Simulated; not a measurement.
# TeCd, r2SCAN: a self-consistent calculation at fixed positions

Program: an electronic-structure code (development build), plane waves with its own PAW datasets. The cell is a known structure type with other elements put in, then strained and with its atoms displaced. It was generated, and needn't be a real material.

## Input

Lengths are in Å, energies in eV and positions fractional. Keys for the starting density, mixing and convergence are left out.

```yaml
crystal:
  lattice:
    - [0.01853, 3.142122, 3.183091]
    - [3.17947, -0.016321, 3.217943]
    - [3.145355, 3.142858, 0.017794]
  atoms:
    - { symbol: Te, position: [0.294546, 0.247236, 0.227034] }
    - { symbol: Cd, position: [0.973214, 0.040935, 0.980099] }
kpoints:
  mp_grid: { grid: [5, 5, 5], shift: [0.0, 0.0, 0.0] }
magnetization:
  spin_polarized: false
scf:
  occupations: { method: fermi_dirac }
  lower_state_search: "off"
hamiltonian:
  pseudopotentials: { kind: paw }
  xc: r2scan
basis:
  ecutwfc: 500
```

## Result

- Free energy: -15263.6765 eV per cell, -7631.8382 eV per atom (its zero depends on the PAW datasets)
- Energy extrapolated to zero smearing: -15263.6764 eV per cell
- Valence electrons: 36
- k-points at the start of the run: 63
- Spin: not polarised

Electrons near each atom are the smooth valence density's integral over a sphere (radii in Å: Te 1.40, Cd 1.40). The spheres may overlap, only waves up to 11 Å⁻¹ are summed, and the values aren't ionic charges.

| Atom | Electrons |
|---|---|
| Te 1 | 14.31 |
| Cd 2 | 18.86 |

Long-wave Fourier components of the smooth valence density, as its integral over the cell times exp(-iG·r), in electrons:

| h k l | d, Å | Re | Im |
|---|---|---|---|
| 0 1 0 | 3.687 | 14.8 | -14.9 |
| 1 1 1 | 3.662 | 16.3 | 11.5 |
| 0 0 1 | 3.635 | 16.5 | -8.96 |
| 1 0 0 | 3.634 | 11.8 | -8.02 |
| 1 1 0 | 3.191 | 4.35 | 1.34 |
| 0 1 1 | 3.153 | 4.07 | -3.42 |
| 1 0 1 | 3.151 | 3.56 | 5.36 |
| 1 2 1 | 2.262 | 17.3 | -3.04 |
| 0 1 -1 | 2.248 | 16.7 | -4.84 |
| 2 1 1 | 2.236 | 16.6 | -0.49 |
| 1 -1 0 | 2.234 | 16.1 | 2.37 |
| 1 0 -1 | 2.224 | 16.7 | -2.33 |
| 1 1 2 | 2.223 | 17.1 | 1.87 |
| 1 2 0 | 1.933 | 9.69 | 2.48 |

This state isn't known to be the ground state.
